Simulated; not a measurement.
# IrSn, a composed functional: a self-consistent calculation at fixed positions

Program: an electronic-structure code (development build), plane waves with its own PAW datasets. The cell is a known structure type with other elements put in, at an estimated volume. It was generated, and needn't be a real material.

## Input

Lengths are in Å, energies in eV and positions fractional. Keys for the starting density, mixing and convergence are left out.

```yaml
crystal:
  lattice:
    - [3.20359, 0.0, 0.0]
    - [0.0, 3.20359, 0.0]
    - [0.0, 0.0, 3.20359]
  atoms:
    - { symbol: Ir, position: [0.5, 0.5, 0.5] }
    - { symbol: Sn, position: [0.0, 0.0, 0.0] }
kpoints:
  mp_grid: { grid: [6, 6, 6], shift: [0.5, 0.5, 0.5] }
magnetization:
  spin_polarized: false
scf:
  occupations: { method: fermi_dirac, width: 0.0153 }
  lower_state_search: "off"
hamiltonian:
  pseudopotentials: { kind: paw }
  xc: { exchange: r2scan, correlation: pbesol }
basis:
  ecutwfc: 500
```

## Result

- Free energy: -18009.3564 eV per cell, -9004.6782 eV per atom (its zero depends on the PAW datasets)
- Energy extrapolated to zero smearing: -18009.3556 eV per cell
- Valence electrons: 31
- k-points at the start of the run: 10
- Spin: not polarised

Electrons near each atom are the smooth valence density's integral over a sphere (radii in Å: Ir 1.40, Sn 1.40). The spheres may overlap, only waves up to 11 Å⁻¹ are summed, and the values aren't ionic charges.

| Atom | Electrons |
|---|---|
| Ir 1 | 16.20 |
| Sn 2 | 12.47 |

Long-wave Fourier components of the smooth valence density, as the integral over the cell of the density times exp(-iG·r), in electrons:

| h k l | d, Å | Re | Im |
|---|---|---|---|
| 0 0 1 | 3.204 | -2.12 | 0.00 |
| 0 1 0 | 3.204 | -2.12 | 0.00 |
| 1 0 0 | 3.204 | -2.12 | 0.00 |
| 0 1 1 | 2.265 | 13.2 | 0.00 |
| 0 1 -1 | 2.265 | 13.2 | 0.00 |
| 1 0 1 | 2.265 | 13.2 | 0.00 |
| 1 0 -1 | 2.265 | 13.2 | 0.00 |
| 1 1 0 | 2.265 | 13.2 | 0.00 |
| 1 -1 0 | 2.265 | 13.2 | 0.00 |
| 1 1 1 | 1.850 | -0.16 | 0.00 |
| 1 1 -1 | 1.850 | -0.16 | 0.00 |
| 1 -1 1 | 1.850 | -0.16 | 0.00 |
| 1 -1 -1 | 1.850 | -0.16 | 0.00 |
| 0 0 2 | 1.602 | 7.23 | 0.00 |

This state isn't known to be the ground state.
